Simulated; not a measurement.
# Sr4H4Br4, r2SCAN: a self-consistent calculation at fixed positions

Program: an electronic-structure code (development build), plane waves with its own PAW datasets. The cell is a crystal's, with a point defect. It was generated, and needn't be a real material. It carries a charge of -2 e.

## Input

Lengths are in Å, energies in eV and positions fractional. Keys for the starting density, mixing and convergence are left out.

```yaml
crystal:
  lattice:
    - [4.292112, 0.001368, -7.381738]
    - [0.00164, 4.310857, 0.000159]
    - [4.306739, 0.001912, 7.390273]
  atoms:
    - { symbol: Sr, position: [0.41916, 0.513205, 0.60349] }
    - { symbol: Sr, position: [0.928676, 0.529056, 0.064464] }
    - { symbol: Sr, position: [0.321825, 0.019925, 0.161721] }
    - { symbol: Sr, position: [0.815757, 0.004573, 0.688878] }
    - { symbol: H, position: [0.990299, 0.975849, 0.991756] }
    - { symbol: H, position: [0.483262, 0.984946, 0.522513] }
    - { symbol: Br, position: [0.256774, 0.458593, 0.244824] }
    - { symbol: H, position: [0.770124, 0.478694, 0.74293] }
    - { symbol: Br, position: [0.163641, 0.526521, 0.841226] }
    - { symbol: Br, position: [0.656768, 0.489795, 0.371241] }
    - { symbol: H, position: [0.076497, 0.969151, 0.426981] }
    - { symbol: Br, position: [0.56048, 0.982609, 0.89309] }
kpoints:
  mp_grid: { grid: [3, 4, 3], shift: [0.5, 0.5, 0.5] }
magnetization:
  spin_polarized: false
scf:
  occupations: { method: cold, width: 0.0998 }
  lower_state_search: "off"
hamiltonian:
  pseudopotentials: { kind: paw }
  xc: r2scan
total_charge: -2
basis:
  ecutwfc: 500
```

## Result

- Free energy: -25449.1978 eV per cell, -2120.7665 eV per atom (its zero depends on the PAW datasets)
- Energy extrapolated to zero smearing: -25449.1976 eV per cell
- Valence electrons: 74
- k-points at the start of the run: 18
- Spin: not polarised

Electrons near each atom are the smooth valence density's integral over a sphere (radii in Å: Sr 1.40, H 0.66, Br 1.40). The spheres may overlap, only waves up to 11 Å⁻¹ are summed, and the values aren't ionic charges.

| Atom | Electrons |
|---|---|
| Sr 1 | 8.17 |
| Sr 2 | 8.33 |
| Sr 3 | 8.64 |
| Sr 4 | 8.17 |
| H 5 | 0.71 |
| H 6 | 0.68 |
| Br 7 | 6.90 |
| H 8 | 0.71 |
| Br 9 | 6.20 |
| Br 10 | 6.21 |
| H 11 | 0.56 |
| Br 12 | 6.20 |

Long-wave Fourier components of the smooth valence density, as the integral over the cell of the density times exp(-iG·r), in electrons:

| h k l | d, Å | Re | Im |
|---|---|---|---|
| 0 0 1 | 7.438 | 5.40 | 1.49 |
| 1 0 0 | 7.425 | -5.05 | -3.87 |
| 1 0 -1 | 7.386 | 20.9 | -4.73 |
| 0 1 0 | 4.311 | -6.99 | 0.84 |
| 1 0 1 | 4.299 | -0.07 | -3.26 |
| 1 0 -2 | 4.277 | 4.83 | 6.05 |
| 2 0 -1 | 4.269 | 1.91 | -4.80 |
| 0 1 1 | 3.731 | 0.82 | 4.98 |
| 1 1 0 | 3.729 | -3.89 | 5.51 |
| 0 1 -1 | 3.729 | 5.29 | -2.95 |
| 1 -1 0 | 3.727 | -2.08 | 3.32 |
| 1 -1 -1 | 3.723 | 0.48 | -5.05 |
| 1 1 -1 | 3.723 | -4.03 | -7.24 |
| 0 0 2 | 3.719 | -4.68 | -7.12 |

This state isn't known to be the ground state.
